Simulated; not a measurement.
# TbSiSn5Mn6, PBE: a self-consistent calculation at fixed positions

Program: an electronic-structure code (development build), plane waves with its own PAW datasets. The cell is a crystal's, with a point defect. It was generated, and needn't be a real material.

## Input

Lengths are in Å, energies in eV and positions fractional. Keys for the starting density, mixing and convergence are left out.

```yaml
crystal:
  lattice:
    - [2.718137, 4.608441, -0.054398]
    - [-2.543409, 4.507562, -0.113345]
    - [0.096181, -0.158019, 8.584709]
  atoms:
    - { symbol: Tb, position: [0.959914, 0.992506, 0.007965] }
    - { symbol: Si, position: [0.317609, 0.355774, 0.470498] }
    - { symbol: Sn, position: [0.651778, 0.709169, 0.515669] }
    - { symbol: Sn, position: [0.388167, 0.27082, 0.000964] }
    - { symbol: Sn, position: [0.613232, 0.693716, 0.984428] }
    - { symbol: Sn, position: [0.02093, 0.019763, 0.65114] }
    - { symbol: Sn, position: [0.979761, 0.049824, 0.305886] }
    - { symbol: Mn, position: [0.468342, 0.51146, 0.72675] }
    - { symbol: Mn, position: [0.468535, 0.003073, 0.74541] }
    - { symbol: Mn, position: [0.988532, 0.528308, 0.740699] }
    - { symbol: Mn, position: [0.958576, 0.575743, 0.255006] }
    - { symbol: Mn, position: [0.522482, 0.011921, 0.226278] }
    - { symbol: Mn, position: [0.563098, 0.464053, 0.268876] }
kpoints:
  mp_grid: { grid: [4, 4, 2], shift: [0.0, 0.0, 0.5] }
magnetization:
  spin_polarized: false
scf:
  occupations: { method: fermi_dirac }
  lower_state_search: "off"
hamiltonian:
  pseudopotentials: { kind: paw }
  xc: pbe
basis:
  ecutwfc: 420
```

## Result

- Free energy: -64082.7721 eV per cell, -4929.4440 eV per atom (its zero depends on the PAW datasets)
- Energy extrapolated to zero smearing: -64082.0908 eV per cell
- Valence electrons: 183
- k-points at the start of the run: 16
- Spin: not polarised

Electrons near each atom are the smooth valence density's integral over a sphere (radii in Å: Tb 1.40, Si 1.40, Sn 1.40, Mn 1.40). The spheres may overlap, only waves up to 11 Å⁻¹ are summed, and the values aren't ionic charges.

| Atom | Electrons |
|---|---|
| Tb 1 | 17.25 |
| Si 2 | 3.35 |
| Sn 3 | 12.67 |
| Sn 4 | 12.82 |
| Sn 5 | 12.74 |
| Sn 6 | 12.51 |
| Sn 7 | 12.80 |
| Mn 8 | 14.80 |
| Mn 9 | 15.11 |
| Mn 10 | 14.74 |
| Mn 11 | 14.86 |
| Mn 12 | 15.16 |
| Mn 13 | 15.09 |

Long-wave Fourier components of the smooth valence density, as its integral over the cell times exp(-iG·r), in electrons:

| h k l | d, Å | Re | Im |
|---|---|---|---|
| 0 0 1 | 8.579 | 11.9 | -0.62 |
| 1 0 0 | 4.632 | -12.0 | 16.4 |
| 1 1 0 | 4.553 | -7.04 | -3.52 |
| 0 1 0 | 4.478 | 3.16 | 8.94 |
| 0 0 2 | 4.289 | -37.0 | -9.65 |
| 1 1 -1 | 4.086 | -5.96 | 15.0 |
| 1 0 1 | 4.079 | 10.3 | -5.95 |
| 1 0 -1 | 4.073 | -17.9 | 0.86 |
| 0 1 -1 | 4.034 | 14.6 | -3.38 |
| 1 1 1 | 3.961 | 4.25 | 8.34 |
| 0 1 1 | 3.909 | 4.62 | -9.56 |
| 1 1 -2 | 3.182 | 9.59 | -4.34 |
| 0 1 -2 | 3.159 | 14.3 | 12.3 |
| 1 0 2 | 3.150 | 1.67 | 3.12 |

This state isn't known to be the ground state.
